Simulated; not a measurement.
# V2Cl5Ge, a composed functional: a self-consistent calculation at fixed positions

Program: an electronic-structure code (development build), plane waves with its own PAW datasets. The cell is a crystal's, with a point defect. It was generated, and needn't be a real material.

## Input

Lengths are in Å, energies in eV and positions fractional. Keys for the starting density, mixing and convergence are left out.

```yaml
crystal:
  lattice:
    - [3.006265, 5.139914, -0.028545]
    - [-2.978741, 5.124023, -0.008925]
    - [-3.006779, 1.681909, 5.695071]
  atoms:
    - { symbol: V, position: [0.334253, 0.34332, 0.989492] }
    - { symbol: V, position: [0.674514, 0.66481, 0.009581] }
    - { symbol: Cl, position: [0.087314, 0.171597, 0.241067] }
    - { symbol: Cl, position: [0.736937, 0.832585, 0.232667] }
    - { symbol: Cl, position: [0.38812, 0.517017, 0.239811] }
    - { symbol: Cl, position: [0.935523, 0.842459, 0.770221] }
    - { symbol: Cl, position: [0.257111, 0.150163, 0.761425] }
    - { symbol: Ge, position: [0.596974, 0.486124, 0.770236] }
kpoints:
  mp_grid: { grid: [4, 4, 3], shift: [0.5, 0.5, 0.5] }
magnetization:
  spin_polarized: false
scf:
  occupations: { method: fermi_dirac, width: 0.0174 }
  lower_state_search: "off"
hamiltonian:
  pseudopotentials: { kind: paw }
  xc: { exchange: { b88: 0.42, pbe: 0.58 }, correlation: pbesol }
basis:
  ecutwfc: 420
```

## Result

- Free energy: -15568.2543 eV per cell, -1946.0318 eV per atom (its zero depends on the PAW datasets)
- Energy extrapolated to zero smearing: -15568.2486 eV per cell
- Valence electrons: 75
- k-points at the start of the run: 24
- Spin: not polarised

Electrons near each atom are the smooth valence density's integral over a sphere (radii in Å: V 1.40, Cl 1.28, Ge 1.40). The spheres may overlap, only waves up to 11 Å⁻¹ are summed, and the values aren't ionic charges.

| Atom | Electrons |
|---|---|
| V 1 | 12.20 |
| V 2 | 12.22 |
| Cl 3 | 6.23 |
| Cl 4 | 6.29 |
| Cl 5 | 6.21 |
| Cl 6 | 6.22 |
| Cl 7 | 6.23 |
| Ge 8 | 12.80 |

Long-wave Fourier components of the smooth valence density, as its integral over the cell times exp(-iG·r), in electrons:

| h k l | d, Å | Re | Im |
|---|---|---|---|
| 0 0 1 | 5.691 | 26.3 | 6.50 |
| 1 0 0 | 4.946 | -15.2 | 2.85 |
| 0 1 1 | 4.941 | -9.66 | -4.83 |
| 1 1 0 | 4.925 | -4.30 | -3.02 |
| 1 0 -1 | 4.448 | -7.35 | 6.27 |
| 0 1 0 | 4.411 | -16.7 | -0.13 |
| 1 1 1 | 4.384 | -6.67 | 7.44 |
| 1 1 -1 | 3.293 | -9.82 | -6.45 |
| 0 1 2 | 3.292 | -1.59 | -1.31 |
| 1 0 1 | 3.280 | -12.2 | -4.02 |
| 1 -1 -1 | 2.992 | 2.27 | -5.63 |
| 2 1 0 | 2.977 | 5.69 | 4.13 |
| 1 2 1 | 2.963 | 1.48 | -6.06 |
| 1 0 -2 | 2.864 | -3.74 | -0.96 |

This state isn't known to be the ground state.
